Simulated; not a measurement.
# EuF2, PBE +U: a self-consistent calculation at fixed positions

Program: an electronic-structure code (development build), plane waves with its own PAW datasets. The cell is a known structure type with other elements put in, at an estimated volume. It was generated, and needn't be a real material.

## Input

Lengths are in Å, energies in eV and positions fractional. Keys for the starting density, mixing and convergence are left out.

```yaml
crystal:
  lattice:
    - [0.0, 3.01014707, 3.01014707]
    - [3.01014707, 0.0, 3.01014707]
    - [3.01014707, 3.01014707, 0.0]
  atoms:
    - { symbol: Eu, position: [0.0, 0.0, 0.0], spin: 7.0 }
    - { symbol: F, position: [0.25, 0.25, 0.25] }
    - { symbol: F, position: [0.75, 0.75, 0.75] }
kpoints:
  mp_grid: { grid: [5, 5, 5], shift: [0.0, 0.0, 0.0] }
magnetization:
  spin_polarized: true
scf:
  occupations: { method: fermi_dirac }
hamiltonian:
  pseudopotentials: { kind: paw }
  xc: pbe
  hubbard:
    projectors: all-electron-ortho-atomic
    sites: [{ species: Eu, l: f, u_eff: 3.28 }]
basis:
  ecutwfc: 420
```

## Result

- Free energy: -10388.8347 eV per cell, -3462.9449 eV per atom (its zero depends on the PAW datasets)
- Energy extrapolated to zero smearing: -10388.8345 eV per cell
- Valence electrons: 31
- k-points at the start of the run: 10
- Spin: collinear
- Total spin moment of the cell: about 7.0 μB

Electrons near each atom are the smooth valence density's integral over a sphere (radii in Å: Eu 1.40, F 0.96). The spheres may overlap, only waves up to 11 Å⁻¹ are summed, and the values aren't ionic charges. The spin moments are the program's own, from other spheres that don't overlap.

| Atom | Electrons | Spin moment, μB |
|---|---|---|
| Eu 1 | 14.80 | 6.81 |
| F 2 | 6.70 | -0.01 |
| F 3 | 6.70 | -0.01 |

Eigenvalues of the Hubbard occupation matrices (spin up; spin down):

- Eu 1 4f: 1.00 1.00 1.00 1.00 1.00 1.00 1.00; 0.00 0.00 0.00 0.00 0.00 0.00 0.01

Long-wave Fourier components of the smooth valence density, as its integral over the cell times exp(-iG·r), in electrons:

| h k l | d, Å | Re | Im |
|---|---|---|---|
| 0 0 1 | 3.476 | 11.1 | 0.00 |
| 0 1 0 | 3.476 | 11.1 | 0.00 |
| 1 0 0 | 3.476 | 11.1 | 0.00 |
| 1 1 1 | 3.476 | 11.1 | 0.00 |
| 0 1 1 | 3.010 | -1.24 | 0.00 |
| 1 0 1 | 3.010 | -1.24 | 0.00 |
| 1 1 0 | 3.010 | -1.24 | 0.00 |
| 0 1 -1 | 2.128 | 15.3 | 0.00 |
| 1 0 -1 | 2.128 | 15.3 | 0.00 |
| 1 1 2 | 2.128 | 15.3 | 0.00 |
| 1 -1 0 | 2.128 | 15.3 | 0.00 |
| 1 2 1 | 2.128 | 15.3 | 0.00 |
| 2 1 1 | 2.128 | 15.3 | 0.00 |
| 0 1 2 | 1.815 | 5.15 | 0.00 |

This state isn't known to be the ground state.
